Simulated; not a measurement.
# Pb2Sn4O8, PBE: a self-consistent calculation at fixed positions

Program: an electronic-structure code (development build), plane waves with its own PAW datasets. The cell is a known structure type with other elements put in, at an estimated volume, with no exact symmetry. It was generated, and needn't be a real material.

## Input

Lengths are in Å, energies in eV and positions fractional. Keys for the starting density, mixing and convergence are left out.

```yaml
crystal:
  lattice:
    - [2.982593, 0.0, 4.766528]
    - [0.0, 8.951672, 0.0]
    - [-2.641041, 0.0, 4.766528]
  atoms:
    - { symbol: Pb, position: [0.0599, 0.25, 0.9703] }
    - { symbol: Pb, position: [0.947, 0.7501, 0.027] }
    - { symbol: Sn, position: [0.3488, 0.0535, 0.3639] }
    - { symbol: Sn, position: [0.6585, 0.9486, 0.7095] }
    - { symbol: Sn, position: [0.6576, 0.5523, 0.7098] }
    - { symbol: Sn, position: [0.3478, 0.4476, 0.364] }
    - { symbol: O, position: [0.3684, 0.0607, 0.0031] }
    - { symbol: O, position: [0.3668, 0.4426, 0.9999] }
    - { symbol: O, position: [0.0042, 0.9985, 0.6711] }
    - { symbol: O, position: [0.001, 0.5028, 0.6714] }
    - { symbol: O, position: [0.6349, 0.8408, 0.3663] }
    - { symbol: O, position: [0.6399, 0.5608, 0.3643] }
    - { symbol: O, position: [0.6242, 0.7523, 0.8641] }
    - { symbol: O, position: [0.3868, 0.2494, 0.4838] }
kpoints:
  mp_grid: { grid: [4, 2, 4], shift: [0.5, 0.0, 0.0] }
magnetization:
  spin_polarized: false
scf:
  occupations: { method: gaussian, width: 0.295 }
  lower_state_search: "off"
hamiltonian:
  pseudopotentials: { kind: paw }
  xc: pbe
basis:
  ecutwfc: 420
```

## Result

- Free energy: -52441.0604 eV per cell, -3745.7900 eV per atom (its zero depends on the PAW datasets)
- Energy extrapolated to zero smearing: -52441.0076 eV per cell
- Valence electrons: 132
- k-points at the start of the run: 16
- Spin: not polarised

Electrons near each atom are the smooth valence density's integral over a sphere (radii in Å: Pb 1.40, Sn 1.40, O 0.95). The spheres may overlap, only waves up to 11 Å⁻¹ are summed, and the values aren't ionic charges.

| Atom | Electrons |
|---|---|
| Pb 1 | 11.86 |
| Pb 2 | 12.10 |
| Sn 3 | 12.93 |
| Sn 4 | 12.98 |
| Sn 5 | 13.17 |
| Sn 6 | 13.12 |
| O 7 | 5.79 |
| O 8 | 5.79 |
| O 9 | 5.79 |
| O 10 | 5.80 |
| O 11 | 5.67 |
| O 12 | 5.78 |
| O 13 | 5.81 |
| O 14 | 5.80 |

Long-wave Fourier components of the smooth valence density, as its integral over the cell times exp(-iG·r), in electrons:

| h k l | d, Å | Re | Im |
|---|---|---|---|
| 0 1 0 | 8.952 | -2.14 | 2.90 |
| 1 0 0 | 4.919 | -16.2 | 0.40 |
| 0 0 1 | 4.767 | -2.29 | 9.64 |
| 1 0 1 | 4.766 | -1.91 | 9.80 |
| 0 2 0 | 4.476 | 22.3 | 0.81 |
| 1 1 0 | 4.311 | -31.5 | -2.27 |
| 1 -1 0 | 4.311 | 33.5 | -0.69 |
| 0 1 1 | 4.208 | -6.58 | 4.83 |
| 0 1 -1 | 4.208 | 8.93 | 1.82 |
| 1 1 1 | 4.207 | 7.15 | -2.33 |
| 1 -1 1 | 4.207 | -11.1 | 2.89 |
| 1 2 0 | 3.311 | -20.8 | -4.21 |
| 1 -2 0 | 3.311 | -19.0 | -2.97 |
| 0 2 1 | 3.263 | -24.5 | 6.19 |

This state isn't known to be the ground state.
